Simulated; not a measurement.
# KScSe2, r2SCAN: a self-consistent calculation at fixed positions

Program: an electronic-structure code (development build), plane waves with its own PAW datasets. The cell is a known structure type with other elements put in, then strained and with its atoms displaced. It was generated, and needn't be a real material.

## Input

Lengths are in Å, energies in eV and positions fractional. Keys for the starting density, mixing and convergence are left out.

```yaml
crystal:
  lattice:
    - [3.990259, 0.038277, -0.030424]
    - [-1.961981, 3.555155, 0.142653]
    - [-0.079901, -2.10328, 7.384681]
  atoms:
    - { symbol: K, position: [0.008034, 0.034465, 0.00102] }
    - { symbol: Sc, position: [0.511715, 0.039572, 0.516111] }
    - { symbol: Se, position: [0.207227, 0.43778, 0.679341] }
    - { symbol: Se, position: [0.721294, 0.479651, 0.292277] }
kpoints:
  mp_grid: { grid: [5, 5, 3], shift: [0.5, 0.0, 0.5] }
magnetization:
  spin_polarized: false
scf:
  occupations: { method: cold, width: 0.0142 }
  lower_state_search: "off"
hamiltonian:
  pseudopotentials: { kind: paw }
  xc: r2scan
basis:
  ecutwfc: 500
```

## Result

- Free energy: -14646.4310 eV per cell, -3661.6077 eV per atom (its zero depends on the PAW datasets)
- Energy extrapolated to zero smearing: -14646.4310 eV per cell
- Valence electrons: 52
- k-points at the start of the run: 38
- Spin: not polarised

Electrons near each atom are the smooth valence density's integral over a sphere (radii in Å: K 1.40, Sc 1.40, Se 1.40). The spheres may overlap, only waves up to 11 Å⁻¹ are summed, and the values aren't ionic charges.

| Atom | Electrons |
|---|---|
| K 1 | 7.86 |
| Sc 2 | 9.47 |
| Se 3 | 15.22 |
| Se 4 | 15.10 |

Long-wave Fourier components of the smooth valence density, as its integral over the cell times exp(-iG·r), in electrons:

| h k l | d, Å | Re | Im |
|---|---|---|---|
| 0 0 1 | 7.454 | -12.1 | -0.07 |
| 0 0 2 | 3.727 | -5.49 | -4.87 |
| 0 1 -1 | 3.483 | 3.92 | 0.77 |
| 1 0 0 | 3.481 | -0.21 | 0.46 |
| 0 1 0 | 3.472 | -10.7 | -9.08 |
| 1 -1 0 | 3.438 | 0.86 | -0.34 |
| 1 0 -1 | 3.330 | -9.80 | -3.10 |
| 1 -1 1 | 3.254 | -10.2 | 0.17 |
| 1 -1 -1 | 3.005 | 30.7 | 0.10 |
| 1 0 1 | 3.003 | 30.4 | 4.89 |
| 0 1 -2 | 2.912 | 28.8 | 0.17 |
| 0 1 1 | 2.894 | 8.46 | 4.45 |
| 1 0 -2 | 2.733 | 11.5 | -0.29 |
| 1 -1 2 | 2.670 | 10.4 | 2.50 |

This state isn't known to be the ground state.
